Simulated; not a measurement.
# Sr4Zn4As6, r2SCAN: a self-consistent calculation at fixed positions

Program: an electronic-structure code (development build), plane waves with its own PAW datasets. The cell is strained, with displaced atoms. It was generated, and needn't be a real material.

## Input

Lengths are in Å, energies in eV and positions fractional. Keys for the starting density, mixing and convergence are left out.

```yaml
crystal:
  lattice:
    - [-0.018579, 4.307203, 0.097197]
    - [7.970782, -2.188826, 0.05234]
    - [-1.144248, 1.938972, -9.891611]
  atoms:
    - { symbol: Sr, position: [0.278808, 0.871658, 0.332824] }
    - { symbol: Sr, position: [0.740157, 0.136831, 0.664437] }
    - { symbol: Sr, position: [0.390655, 0.733784, 0.951543] }
    - { symbol: Sr, position: [0.621703, 0.256456, 0.036396] }
    - { symbol: Zn, position: [0.046254, 0.762362, 0.680278] }
    - { symbol: Zn, position: [0.961217, 0.24811, 0.31574] }
    - { symbol: Zn, position: [0.407679, 0.46689, 0.648198] }
    - { symbol: Zn, position: [0.583781, 0.518646, 0.346922] }
    - { symbol: As, position: [0.074806, 0.024102, 0.879894] }
    - { symbol: As, position: [0.920773, 0.971205, 0.122847] }
    - { symbol: As, position: [0.129917, 0.497142, 0.206083] }
    - { symbol: As, position: [0.857146, 0.509018, 0.804483] }
    - { symbol: As, position: [0.376008, 0.242175, 0.460651] }
    - { symbol: As, position: [0.611096, 0.763869, 0.544935] }
kpoints:
  mp_grid: { grid: [5, 3, 2], shift: [0.0, 0.5, 0.0] }
magnetization:
  spin_polarized: false
scf:
  occupations: { method: fermi_dirac }
  lower_state_search: "off"
hamiltonian:
  pseudopotentials: { kind: paw }
  xc: r2scan
basis:
  ecutwfc: 500
```

## Result

- Free energy: -56723.5310 eV per cell, -4051.6808 eV per atom (its zero depends on the PAW datasets)
- Energy extrapolated to zero smearing: -56723.5239 eV per cell
- Valence electrons: 178
- k-points at the start of the run: 16
- Spin: not polarised

Electrons near each atom are the smooth valence density's integral over a sphere (radii in Å: Sr 1.40, Zn 1.40, As 1.40). The spheres may overlap, only waves up to 11 Å⁻¹ are summed, and the values aren't ionic charges.

| Atom | Electrons |
|---|---|
| Sr 1 | 8.06 |
| Sr 2 | 8.06 |
| Sr 3 | 8.04 |
| Sr 4 | 8.04 |
| Zn 5 | 11.27 |
| Zn 6 | 11.28 |
| Zn 7 | 11.22 |
| Zn 8 | 11.23 |
| As 9 | 14.15 |
| As 10 | 14.12 |
| As 11 | 14.26 |
| As 12 | 14.22 |
| As 13 | 14.28 |
| As 14 | 14.23 |

Long-wave Fourier components of the smooth valence density, as its integral over the cell times exp(-iG·r), in electrons:

| h k l | d, Å | Re | Im |
|---|---|---|---|
| 0 0 1 | 9.918 | -12.8 | 0.29 |
| 0 1 0 | 7.898 | -9.31 | -0.45 |
| 0 1 -1 | 6.598 | 30.9 | 0.22 |
| 0 1 1 | 5.830 | -0.88 | 1.81 |
| 0 0 2 | 4.959 | -12.5 | 0.88 |
| 0 1 -2 | 4.461 | 10.5 | 1.30 |
| 1 0 0 | 4.114 | 10.6 | -0.20 |
| 1 -1 0 | 4.087 | 18.4 | 0.47 |
| 1 -1 1 | 4.070 | 7.08 | 0.15 |
| 1 0 1 | 3.990 | 21.4 | 1.60 |
| 0 1 2 | 3.979 | 35.2 | -2.86 |
| 0 2 0 | 3.949 | 8.43 | 2.86 |
| 0 2 -1 | 3.840 | 21.7 | -0.93 |
| 1 0 -1 | 3.634 | 38.0 | 3.40 |

This state isn't known to be the ground state.
